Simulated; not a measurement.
# Rh2GdSi2, PBE: a self-consistent calculation at fixed positions

Program: an electronic-structure code (development build), plane waves with its own PAW datasets. The cell is a known structure type with other elements put in, at an estimated volume. It was generated, and needn't be a real material.

## Input

Lengths are in Å, energies in eV and positions fractional. Keys for the starting density, mixing and convergence are left out.

```yaml
crystal:
  lattice:
    - [0.0, 4.0449968, 0.0]
    - [4.0449968, 0.0, 0.0]
    - [2.0224984, 2.0224984, -5.04868039]
  atoms:
    - { symbol: Rh, position: [0.75, 0.25, 0.5] }
    - { symbol: Rh, position: [0.25, 0.75, 0.5] }
    - { symbol: Gd, position: [0.0, 0.0, 0.0] }
    - { symbol: Si, position: [0.383, 0.383, 0.234] }
    - { symbol: Si, position: [0.617, 0.617, 0.766] }
kpoints:
  mp_grid: { grid: [5, 5, 4], shift: [0.5, 0.5, 0.0] }
magnetization:
  spin_polarized: true
scf:
  occupations: { method: cold, width: 0.0556 }
hamiltonian:
  pseudopotentials: { kind: paw }
  xc: pbe
basis:
  ecutwfc: 420
```

## Result

- Free energy: -23415.0854 eV per cell, -4683.0171 eV per atom (its zero depends on the PAW datasets)
- Energy extrapolated to zero smearing: -23415.0849 eV per cell
- Valence electrons: 60
- k-points at the start of the run: 33
- Spin: collinear
- Total spin moment of the cell: about 7.2 μB

Electrons near each atom are the smooth valence density's integral over a sphere (radii in Å: Rh 1.40, Gd 1.40, Si 1.40). The spheres may overlap, only waves up to 11 Å⁻¹ are summed, and the values aren't ionic charges. The spin moments are the program's own, from other spheres that don't overlap.

| Atom | Electrons | Spin moment, μB |
|---|---|---|
| Rh 1 | 16.52 | 0.03 |
| Rh 2 | 16.52 | 0.03 |
| Gd 3 | 15.73 | 6.98 |
| Si 4 | 3.86 | 0.00 |
| Si 5 | 3.86 | 0.00 |

Long-wave Fourier components of the smooth valence density, as its integral over the cell times exp(-iG·r), in electrons:

| h k l | d, Å | Re | Im |
|---|---|---|---|
| 0 0 1 | 5.049 | -13.7 | 0.00 |
| 0 1 0 | 3.755 | 9.66 | 0.00 |
| 0 1 1 | 3.755 | 9.65 | 0.00 |
| 1 0 0 | 3.755 | 9.66 | 0.00 |
| 1 0 1 | 3.755 | 9.65 | 0.00 |
| 1 1 1 | 2.860 | -8.76 | 0.00 |
| 1 -1 0 | 2.860 | -8.77 | 0.00 |
| 0 1 2 | 2.587 | 9.76 | 0.00 |
| 0 1 -1 | 2.587 | 9.76 | 0.00 |
| 1 0 2 | 2.587 | 9.76 | 0.00 |
| 1 0 -1 | 2.587 | 9.76 | 0.00 |
| 0 0 2 | 2.524 | 25.6 | 0.00 |
| 1 1 0 | 2.489 | 26.5 | 0.00 |
| 1 1 2 | 2.489 | 26.5 | 0.00 |

This state isn't known to be the ground state.
